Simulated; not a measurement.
# Pr4Sn2S10, PBE: a self-consistent calculation at fixed positions

Program: an electronic-structure code (development build), plane waves with its own PAW datasets. The cell is disordered. It was generated, and needn't be a real material.

## Input

Lengths are in Å, energies in eV and positions fractional. Keys for the starting density, mixing and convergence are left out.

```yaml
crystal:
  lattice:
    - [6.619191, 0.442005, -0.675624]
    - [0.798476, 7.606589, -0.615361]
    - [0.675048, 0.200742, 7.091847]
  atoms:
    - { symbol: Pr, position: [0.365317, 0.497834, 0.169943] }
    - { symbol: Pr, position: [0.791344, 0.993917, 0.657399] }
    - { symbol: Pr, position: [0.289949, 0.85736, 0.854407] }
    - { symbol: Pr, position: [0.577589, 0.460212, 0.634092] }
    - { symbol: Sn, position: [0.32996, 0.130988, 0.529542] }
    - { symbol: Sn, position: [0.078175, 0.615518, 0.558872] }
    - { symbol: S, position: [0.641349, 0.745376, 0.374457] }
    - { symbol: S, position: [0.023152, 0.09187, 0.13705] }
    - { symbol: S, position: [0.019654, 0.31982, 0.706111] }
    - { symbol: S, position: [0.43821, 0.199524, 0.881745] }
    - { symbol: S, position: [0.04262, 0.333567, 0.354014] }
    - { symbol: S, position: [0.822964, 0.527895, 0.159274] }
    - { symbol: S, position: [0.755575, 0.276326, 0.97784] }
    - { symbol: S, position: [0.216034, 0.85297, 0.368753] }
    - { symbol: S, position: [0.85575, 0.65371, 0.86303] }
    - { symbol: S, position: [0.929186, 0.80976, 0.18002] }
kpoints:
  mp_grid: { grid: [3, 3, 3], shift: [0.5, 0.0, 0.0] }
magnetization:
  spin_polarized: false
scf:
  occupations: { method: fermi_dirac }
  lower_state_search: "off"
hamiltonian:
  pseudopotentials: { kind: paw }
  xc: pbe
basis:
  ecutwfc: 420
```

## Result

- Free energy: -48807.2539 eV per cell, -3050.4534 eV per atom (its zero depends on the PAW datasets)
- Energy extrapolated to zero smearing: -48806.2781 eV per cell
- Valence electrons: 140
- k-points at the start of the run: 14
- Spin: not polarised

Electrons near each atom are the smooth valence density's integral over a sphere (radii in Å: Pr 1.40, Sn 1.40, S 1.32). The spheres may overlap, only waves up to 11 Å⁻¹ are summed, and the values aren't ionic charges.

| Atom | Electrons |
|---|---|
| Pr 1 | 10.40 |
| Pr 2 | 10.42 |
| Pr 3 | 10.43 |
| Pr 4 | 10.44 |
| Sn 5 | 12.35 |
| Sn 6 | 12.39 |
| S 7 | 5.29 |
| S 8 | 5.30 |
| S 9 | 5.35 |
| S 10 | 5.37 |
| S 11 | 5.43 |
| S 12 | 5.42 |
| S 13 | 5.36 |
| S 14 | 5.34 |
| S 15 | 5.32 |
| S 16 | 5.32 |

Long-wave Fourier components of the smooth valence density, as its integral over the cell times exp(-iG·r), in electrons:

| h k l | d, Å | Re | Im |
|---|---|---|---|
| 0 1 0 | 7.545 | -7.61 | 2.50 |
| 0 0 1 | 7.120 | -16.2 | 11.8 |
| 1 0 0 | 6.563 | 6.69 | -9.38 |
| 1 1 0 | 5.453 | 0.61 | 3.32 |
| 0 1 -1 | 5.290 | -4.59 | -8.54 |
| 0 1 1 | 5.074 | 4.23 | 8.39 |
| 1 0 1 | 4.832 | -6.37 | 2.45 |
| 1 0 -1 | 4.820 | 2.52 | 12.3 |
| 1 -1 0 | 4.567 | 1.19 | -13.8 |
| 1 1 -1 | 4.389 | 17.7 | -4.25 |
| 1 1 1 | 4.272 | 11.5 | -6.32 |
| 1 -1 1 | 3.893 | 7.76 | -9.79 |
| 1 -1 -1 | 3.798 | -7.99 | 12.1 |
| 0 2 0 | 3.773 | 5.96 | -5.21 |

This state isn't known to be the ground state.
